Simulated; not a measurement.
# K2SnCl6, PBEsol: a self-consistent calculation at fixed positions

Program: an electronic-structure code (development build), plane waves with its own PAW datasets. The cell is a known structure type with other elements put in, at an estimated volume, with no exact symmetry. It was generated, and needn't be a real material.

## Input

Lengths are in Å, energies in eV and positions fractional. Keys for the starting density, mixing and convergence are left out.

```yaml
crystal:
  lattice:
    - [-0.01131143, 4.79049337, 4.79055462]
    - [4.78801298, -0.01050834, 4.78975153]
    - [4.78276276, 4.78444006, -0.00525812]
  atoms:
    - { symbol: K, position: [0.259319, 0.227534, 0.265485] }
    - { symbol: K, position: [0.752653, 0.740902, 0.740977] }
    - { symbol: Sn, position: [0.951125, 0.026731, 0.02075] }
    - { symbol: Cl, position: [0.743811, 0.261323, 0.224954] }
    - { symbol: Cl, position: [0.243965, 0.794113, 0.24815] }
    - { symbol: Cl, position: [0.270336, 0.752399, 0.7294] }
    - { symbol: Cl, position: [0.817299, 0.241164, 0.738525] }
    - { symbol: Cl, position: [0.293203, 0.25638, 0.730817] }
    - { symbol: Cl, position: [0.767001, 0.764189, 0.283659] }
kpoints:
  mp_grid: { grid: [3, 3, 3], shift: [0.5, 0.5, 0.5] }
magnetization:
  spin_polarized: false
scf:
  occupations: { method: fermi_dirac }
  lower_state_search: "off"
hamiltonian:
  pseudopotentials: { kind: paw }
  xc: pbesol
basis:
  ecutwfc: 420
```

## Result

- Free energy: -15356.7220 eV per cell, -1706.3024 eV per atom (its zero depends on the PAW datasets)
- Energy extrapolated to zero smearing: -15356.7220 eV per cell
- Valence electrons: 74
- k-points at the start of the run: 14
- Spin: not polarised

Electrons near each atom are the smooth valence density's integral over a sphere (radii in Å: K 1.40, Sn 1.40, Cl 1.28). The spheres may overlap, only waves up to 11 Å⁻¹ are summed, and the values aren't ionic charges.

| Atom | Electrons |
|---|---|
| K 1 | 7.82 |
| K 2 | 7.82 |
| Sn 3 | 13.02 |
| Cl 4 | 6.43 |
| Cl 5 | 6.21 |
| Cl 6 | 6.18 |
| Cl 7 | 6.47 |
| Cl 8 | 6.18 |
| Cl 9 | 6.37 |

Long-wave Fourier components of the smooth valence density, as its integral over the cell times exp(-iG·r), in electrons:

| h k l | d, Å | Re | Im |
|---|---|---|---|
| 1 0 0 | 5.540 | 11.2 | 2.76 |
| 0 1 0 | 5.539 | 13.7 | -1.99 |
| 0 0 1 | 5.531 | 8.10 | -1.17 |
| 1 1 1 | 5.523 | 14.6 | -0.45 |
| 1 1 0 | 4.793 | 7.54 | -0.76 |
| 1 0 1 | 4.793 | 7.79 | 2.81 |
| 0 1 1 | 4.791 | 6.98 | -7.26 |
| 1 -1 0 | 3.394 | 11.2 | 2.16 |
| 0 1 -1 | 3.391 | 11.6 | 0.89 |
| 1 0 -1 | 3.390 | 10.8 | 4.53 |
| 2 1 1 | 3.387 | 13.2 | 10.2 |
| 1 2 1 | 3.386 | 11.5 | 0.02 |
| 1 1 2 | 3.382 | 11.1 | -3.31 |
| 1 -1 1 | 2.893 | 2.36 | 2.90 |

This state isn't known to be the ground state.
